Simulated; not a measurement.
# Na4H8P4, r2SCAN: a self-consistent calculation at fixed positions

Program: an electronic-structure code (development build), plane waves with its own PAW datasets. The cell is a known structure type with other elements put in, at an estimated volume, with no exact symmetry. It was generated, and needn't be a real material.

## Input

Lengths are in Å, energies in eV and positions fractional. Keys for the starting density, mixing and convergence are left out.

```yaml
crystal:
  lattice:
    - [5.11046309, -0.03623256, 0.05943931]
    - [-0.04748889, 6.91550667, 0.02098051]
    - [0.05727662, 0.01542483, 4.98554819]
  atoms:
    - { symbol: Na, position: [0.567199, 0.869644, 0.012064] }
    - { symbol: Na, position: [0.443001, 0.123793, 0.518944] }
    - { symbol: Na, position: [0.919534, 0.371317, 0.504009] }
    - { symbol: Na, position: [0.07942, 0.632093, 0.014019] }
    - { symbol: H, position: [0.381797, 0.160518, 0.088689] }
    - { symbol: H, position: [0.610782, 0.839134, 0.579436] }
    - { symbol: H, position: [0.109827, 0.663136, 0.578812] }
    - { symbol: H, position: [0.891581, 0.337098, 0.09516] }
    - { symbol: H, position: [0.957112, 0.91578, 0.160148] }
    - { symbol: H, position: [0.049946, 0.089826, 0.657518] }
    - { symbol: H, position: [0.544169, 0.418015, 0.663059] }
    - { symbol: H, position: [0.466801, 0.590839, 0.154409] }
    - { symbol: P, position: [0.057419, 0.128263, 0.998809] }
    - { symbol: P, position: [0.932691, 0.868688, 0.507241] }
    - { symbol: P, position: [0.434334, 0.635258, 0.501127] }
    - { symbol: P, position: [0.562686, 0.381017, 0.991223] }
kpoints:
  mp_grid: { grid: [4, 3, 4], shift: [0.5, 0.5, 0.5] }
magnetization:
  spin_polarized: false
scf:
  occupations: { method: fermi_dirac }
  lower_state_search: "off"
hamiltonian:
  pseudopotentials: { kind: paw }
  xc: r2scan
basis:
  ecutwfc: 500
```

## Result

- Free energy: -9112.9889 eV per cell, -569.5618 eV per atom (its zero depends on the PAW datasets)
- Energy extrapolated to zero smearing: -9112.9851 eV per cell
- Valence electrons: 64
- k-points at the start of the run: 24
- Spin: not polarised

Electrons near each atom are the smooth valence density's integral over a sphere (radii in Å: Na 1.40, H 0.66, P 1.39). The spheres may overlap, only waves up to 11 Å⁻¹ are summed, and the values aren't ionic charges.

| Atom | Electrons |
|---|---|
| Na 1 | 8.38 |
| Na 2 | 8.36 |
| Na 3 | 8.38 |
| Na 4 | 8.37 |
| H 5 | 0.63 |
| H 6 | 0.67 |
| H 7 | 0.66 |
| H 8 | 0.64 |
| H 9 | 0.65 |
| H 10 | 0.64 |
| H 11 | 0.66 |
| H 12 | 0.65 |
| P 13 | 4.66 |
| P 14 | 4.69 |
| P 15 | 4.69 |
| P 16 | 4.66 |

Long-wave Fourier components of the smooth valence density, as its integral over the cell times exp(-iG·r), in electrons:

| h k l | d, Å | Re | Im |
|---|---|---|---|
| 0 1 0 | 6.915 | 0.15 | 0.75 |
| 1 0 0 | 5.109 | -0.71 | 0.65 |
| 0 0 1 | 4.984 | -0.04 | 0.16 |
| 1 -1 0 | 4.137 | -10.6 | 0.34 |
| 1 1 0 | 4.082 | -8.42 | -0.13 |
| 0 1 1 | 4.056 | 1.39 | 11.9 |
| 0 1 -1 | 4.031 | -1.91 | 10.9 |
| 1 0 1 | 3.610 | 0.23 | -2.15 |
| 1 0 -1 | 3.527 | 0.06 | -0.62 |
| 0 2 0 | 3.457 | -1.67 | -0.04 |
| 1 -1 1 | 3.207 | 2.16 | 6.17 |
| 1 1 1 | 3.193 | 0.36 | 5.10 |
| 1 -1 -1 | 3.160 | -0.17 | 5.34 |
| 1 1 -1 | 3.124 | 0.13 | 5.11 |

This state isn't known to be the ground state.
